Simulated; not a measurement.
# Rb2TeCl6, a composed functional: a self-consistent calculation at fixed positions

Program: an electronic-structure code (development build), plane waves with its own PAW datasets. The cell is a known structure type with other elements put in, then strained and with its atoms displaced. It was generated, and needn't be a real material.

## Input

Lengths are in Å, energies in eV and positions fractional. Keys for the starting density, mixing and convergence are left out.

```yaml
crystal:
  lattice:
    - [-0.056916, 5.301931, 5.227113]
    - [5.224223, -0.035426, 5.205623]
    - [5.207538, 5.263755, -0.01874]
  atoms:
    - { symbol: Rb, position: [0.257274, 0.276541, 0.235729] }
    - { symbol: Rb, position: [0.735619, 0.704864, 0.760741] }
    - { symbol: Te, position: [0.011632, 0.974889, 0.976563] }
    - { symbol: Cl, position: [0.743424, 0.261385, 0.262227] }
    - { symbol: Cl, position: [0.230423, 0.777103, 0.225758] }
    - { symbol: Cl, position: [0.220431, 0.753826, 0.781227] }
    - { symbol: Cl, position: [0.755637, 0.271513, 0.757163] }
    - { symbol: Cl, position: [0.238864, 0.21676, 0.76157] }
    - { symbol: Cl, position: [0.751686, 0.728987, 0.273376] }
kpoints:
  mp_grid: { grid: [2, 2, 2], shift: [0, 0, 0] }
magnetization:
  spin_polarized: false
scf:
  occupations: { method: fermi_dirac }
hamiltonian:
  pseudopotentials: { kind: paw }
  xc: { exchange: pbesol, correlation: pbesol, exx: { coeff: 0.132 } }
basis:
  ecutwfc: 420
```

## Result

The hybrid ran on the mesh above. Its free energy and density were then corrected to a 3×3×3 mesh, by adding the change that a PBEsol run showed between the two meshes.

- Free energy: -19761.5713 eV per cell, -2195.7301 eV per atom (its zero depends on the PAW datasets)
- Valence electrons: 76
- k-points at the start of the run: 8
- Spin: not polarised

Electrons near each atom are the smooth valence density's integral over a sphere (radii in Å: Rb 1.40, Te 1.40, Cl 1.28). The spheres may overlap, only waves up to 11 Å⁻¹ are summed, and the values aren't ionic charges.

| Atom | Electrons |
|---|---|
| Rb 1 | 7.42 |
| Rb 2 | 7.43 |
| Te 3 | 14.02 |
| Cl 4 | 6.14 |
| Cl 5 | 6.19 |
| Cl 6 | 6.33 |
| Cl 7 | 6.19 |
| Cl 8 | 6.20 |
| Cl 9 | 6.16 |

Long-wave Fourier components of the smooth valence density, as the integral over the cell of the density times exp(-iG·r), in electrons:

| h k l | d, Å | Re | Im |
|---|---|---|---|
| 1 0 0 | 6.114 | 14.7 | -0.43 |
| 0 1 0 | 6.081 | 10.4 | 1.72 |
| 0 0 1 | 6.056 | 15.8 | 1.62 |
| 1 1 1 | 6.027 | 18.9 | 3.16 |
| 1 0 1 | 5.300 | 11.0 | -1.78 |
| 0 1 1 | 5.244 | 10.5 | 4.57 |
| 1 1 0 | 5.226 | 11.5 | -2.71 |
| 1 -1 0 | 3.754 | 12.0 | -7.35 |
| 2 1 1 | 3.722 | 11.9 | 2.28 |
| 0 1 -1 | 3.720 | 12.1 | 0.70 |
| 1 0 -1 | 3.716 | 12.2 | -5.78 |
| 1 1 2 | 3.702 | 11.6 | 6.74 |
| 1 2 1 | 3.687 | 10.4 | 2.46 |
| 2 0 1 | 3.204 | 9.79 | -0.19 |

This state isn't known to be the ground state.
